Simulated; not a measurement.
# O6La2Mo, a composed functional: a self-consistent calculation at fixed positions

Program: an electronic-structure code (development build), plane waves with its own PAW datasets. The cell is strained, with displaced atoms. It was generated, and needn't be a real material.

## Input

Lengths are in Å, energies in eV and positions fractional. Keys for the starting density, mixing and convergence are left out.

```yaml
crystal:
  lattice:
    - [-0.080443, 4.185097, -0.004157]
    - [4.199449, -0.080443, -0.015849]
    - [2.090491, 2.060455, -8.273859]
  atoms:
    - { symbol: O, position: [0.332183, 0.312106, 0.879643] }
    - { symbol: O, position: [0.690284, 0.1944, 0.110039] }
    - { symbol: O, position: [0.796103, 0.833401, 0.876155] }
    - { symbol: O, position: [0.187258, 0.699285, 0.114278] }
    - { symbol: O, position: [0.737389, 0.241104, 0.502567] }
    - { symbol: O, position: [0.258168, 0.7375, 0.505515] }
    - { symbol: La, position: [0.155399, 0.162111, 0.655727] }
    - { symbol: La, position: [0.821763, 0.836656, 0.351136] }
    - { symbol: Mo, position: [0.478891, 0.499226, 0.004934] }
kpoints:
  mp_grid: { grid: [5, 5, 2], shift: [0.0, 0.5, 0.5] }
magnetization:
  spin_polarized: false
scf:
  occupations: { method: methfessel_paxton, width: 0.0125 }
  lower_state_search: "off"
hamiltonian:
  pseudopotentials: { kind: paw }
  xc: { exchange: r2scan, correlation: pbe }
total_charge: 2
basis:
  ecutwfc: 500
```

## Result

- Free energy: -20930.7784 eV per cell, -2325.6420 eV per atom (its zero depends on the PAW datasets)
- Energy extrapolated to zero smearing: -20930.7783 eV per cell
- Valence electrons: 70
- k-points at the start of the run: 25
- Spin: not polarised

Electrons near each atom are the smooth valence density's integral over a sphere (radii in Å: O 0.95, La 1.40, Mo 1.40). The spheres may overlap, only waves up to 11 Å⁻¹ are summed, and the values aren't ionic charges.

| Atom | Electrons |
|---|---|
| O 1 | 5.76 |
| O 2 | 5.66 |
| O 3 | 5.64 |
| O 4 | 5.71 |
| O 5 | 5.58 |
| O 6 | 5.57 |
| La 7 | 8.10 |
| La 8 | 8.04 |
| Mo 9 | 14.27 |

Long-wave Fourier components of the smooth valence density, as its integral over the cell times exp(-iG·r), in electrons:

| h k l | d, Å | Re | Im |
|---|---|---|---|
| 0 0 1 | 8.264 | 7.43 | 0.71 |
| 0 0 2 | 4.132 | 18.2 | -0.82 |
| 0 1 1 | 4.075 | -3.83 | 0.26 |
| 0 1 0 | 4.061 | -2.56 | -0.28 |
| 1 0 1 | 4.057 | -4.82 | -1.14 |
| 1 0 0 | 4.053 | -5.08 | -0.32 |
| 0 1 2 | 3.351 | -17.0 | 0.83 |
| 1 0 2 | 3.335 | -18.9 | -1.85 |
| 1 0 -1 | 3.328 | -17.1 | -1.09 |
| 0 1 -1 | 3.326 | -17.1 | -1.20 |
| 1 -1 0 | 3.021 | 6.31 | 2.01 |
| 1 1 1 | 2.907 | 6.01 | 1.64 |
| 1 -1 -1 | 2.841 | 11.4 | -11.1 |
| 1 -1 1 | 2.834 | 10.5 | 11.4 |

This state isn't known to be the ground state.
